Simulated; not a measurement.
# Te4Au2Cl2, r2SCAN: a self-consistent calculation at fixed positions

Program: an electronic-structure code (development build), plane waves with its own PAW datasets. The cell is disordered. It was generated, and needn't be a real material.

## Input

Lengths are in Å, energies in eV and positions fractional. Keys for the starting density, mixing and convergence are left out.

```yaml
crystal:
  lattice:
    - [7.060815, -0.347007, -0.821271]
    - [0.97681, 6.327177, 1.569639]
    - [0.733421, -0.587516, 4.882578]
  atoms:
    - { symbol: Te, position: [0.911116, 0.668918, 0.080902] }
    - { symbol: Te, position: [0.752098, 0.393845, 0.607433] }
    - { symbol: Te, position: [0.583665, 0.161271, 0.155639] }
    - { symbol: Te, position: [0.236333, 0.672054, 0.598391] }
    - { symbol: Au, position: [0.033476, 0.102752, 0.205263] }
    - { symbol: Au, position: [0.308318, 0.135324, 0.680293] }
    - { symbol: Cl, position: [0.46863, 0.606621, 0.092515] }
    - { symbol: Cl, position: [0.742835, 0.845489, 0.565578] }
kpoints:
  mp_grid: { grid: [3, 3, 4], shift: [0.0, 0.0, 0.0] }
magnetization:
  spin_polarized: false
scf:
  occupations: { method: fermi_dirac }
  lower_state_search: "off"
hamiltonian:
  pseudopotentials: { kind: paw }
  xc: r2scan
basis:
  ecutwfc: 500
```

## Result

- Free energy: -56470.1954 eV per cell, -7058.7744 eV per atom (its zero depends on the PAW datasets)
- Energy extrapolated to zero smearing: -56470.0989 eV per cell
- Valence electrons: 116
- k-points at the start of the run: 19
- Spin: not polarised

Electrons near each atom are the smooth valence density's integral over a sphere (radii in Å: Te 1.40, Au 1.40, Cl 1.28). The spheres may overlap, only waves up to 11 Å⁻¹ are summed, and the values aren't ionic charges.

| Atom | Electrons |
|---|---|
| Te 1 | 13.82 |
| Te 2 | 13.85 |
| Te 3 | 13.80 |
| Te 4 | 13.77 |
| Au 5 | 17.57 |
| Au 6 | 17.58 |
| Cl 7 | 6.13 |
| Cl 8 | 6.17 |

Long-wave Fourier components of the smooth valence density, as its integral over the cell times exp(-iG·r), in electrons:

| h k l | d, Å | Re | Im |
|---|---|---|---|
| 1 0 0 | 7.095 | 5.55 | -0.11 |
| 0 1 0 | 6.510 | 6.55 | -10.2 |
| 1 1 0 | 4.968 | 2.66 | -1.34 |
| 0 0 1 | 4.920 | -4.81 | -3.03 |
| 1 -1 0 | 4.642 | -0.74 | -22.7 |
| 0 1 1 | 4.219 | 0.41 | -8.85 |
| 1 0 1 | 4.098 | 18.6 | -2.97 |
| 1 0 -1 | 3.989 | -9.52 | 20.0 |
| 1 1 1 | 3.741 | -0.56 | -1.73 |
| 0 1 -1 | 3.685 | 6.37 | 11.5 |
| 2 0 0 | 3.547 | -9.08 | 3.51 |
| 1 -1 -1 | 3.522 | -2.01 | 6.43 |
| 1 1 -1 | 3.293 | -11.6 | 16.2 |
| 0 2 0 | 3.255 | -11.4 | -40.5 |

This state isn't known to be the ground state.
